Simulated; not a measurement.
# YSn3, a composed functional: a self-consistent calculation at fixed positions

Program: an electronic-structure code (development build), plane waves with its own PAW datasets. The cell is a known structure type with other elements put in, at an estimated volume, with no exact symmetry. It was generated, and needn't be a real material.

## Input

Lengths are in Å, energies in eV and positions fractional. Keys for the starting density, mixing and convergence are left out.

```yaml
crystal:
  lattice:
    - [4.68562707, -0.00162651, 0.01850623]
    - [-0.00162651, 4.68149756, 0.02469704]
    - [0.01850623, 0.02469704, 4.68073865]
  atoms:
    - { symbol: "Y", position: [0.999748, 0.006928, 0.023529] }
    - { symbol: Sn, position: [0.968486, 0.494882, 0.521676] }
    - { symbol: Sn, position: [0.486753, 0.015367, 0.493689] }
    - { symbol: Sn, position: [0.501167, 0.484755, 0.977556] }
kpoints:
  mp_grid: { grid: [4, 4, 4], shift: [0.0, 0.5, 0.0] }
magnetization:
  spin_polarized: false
scf:
  occupations: { method: fermi_dirac }
  lower_state_search: "off"
hamiltonian:
  pseudopotentials: { kind: paw }
  xc:
    exchange: { pbe: { weight: 1.0, kappa: 0.547, mu: 0.2778 } }
    correlation: pbesol
basis:
  ecutwfc: 420
```

## Result

- Free energy: -22095.1605 eV per cell, -5523.7901 eV per atom (its zero depends on the PAW datasets)
- Energy extrapolated to zero smearing: -22095.1237 eV per cell
- Valence electrons: 53
- k-points at the start of the run: 32
- Spin: not polarised

Electrons near each atom are the smooth valence density's integral over a sphere (radii in Å: Y 1.40, Sn 1.40). The spheres may overlap, only waves up to 11 Å⁻¹ are summed, and the values aren't ionic charges.

| Atom | Electrons |
|---|---|
| Y 1 | 8.88 |
| Sn 2 | 12.29 |
| Sn 3 | 12.30 |
| Sn 4 | 12.29 |

Long-wave Fourier components of the smooth valence density, as its integral over the cell times exp(-iG·r), in electrons:

| h k l | d, Å | Re | Im |
|---|---|---|---|
| 1 0 0 | 4.686 | -3.35 | 1.31 |
| 0 1 0 | 4.681 | -3.16 | -2.78 |
| 0 0 1 | 4.680 | -3.26 | 1.41 |
| 0 1 1 | 3.328 | -3.00 | -3.63 |
| 1 0 1 | 3.325 | -3.13 | -1.51 |
| 1 -1 0 | 3.313 | -2.90 | -3.68 |
| 1 1 0 | 3.310 | -2.91 | -1.38 |
| 1 0 -1 | 3.298 | -2.60 | -0.34 |
| 0 1 -1 | 3.292 | -3.18 | 3.66 |
| 1 1 1 | 2.720 | 26.7 | 1.71 |
| 1 -1 -1 | 2.707 | 26.1 | 2.34 |
| 1 -1 1 | 2.702 | 26.6 | 1.64 |
| 1 1 -1 | 2.686 | 26.1 | 2.34 |
| 2 0 0 | 2.343 | 22.1 | 3.43 |

This state isn't known to be the ground state.
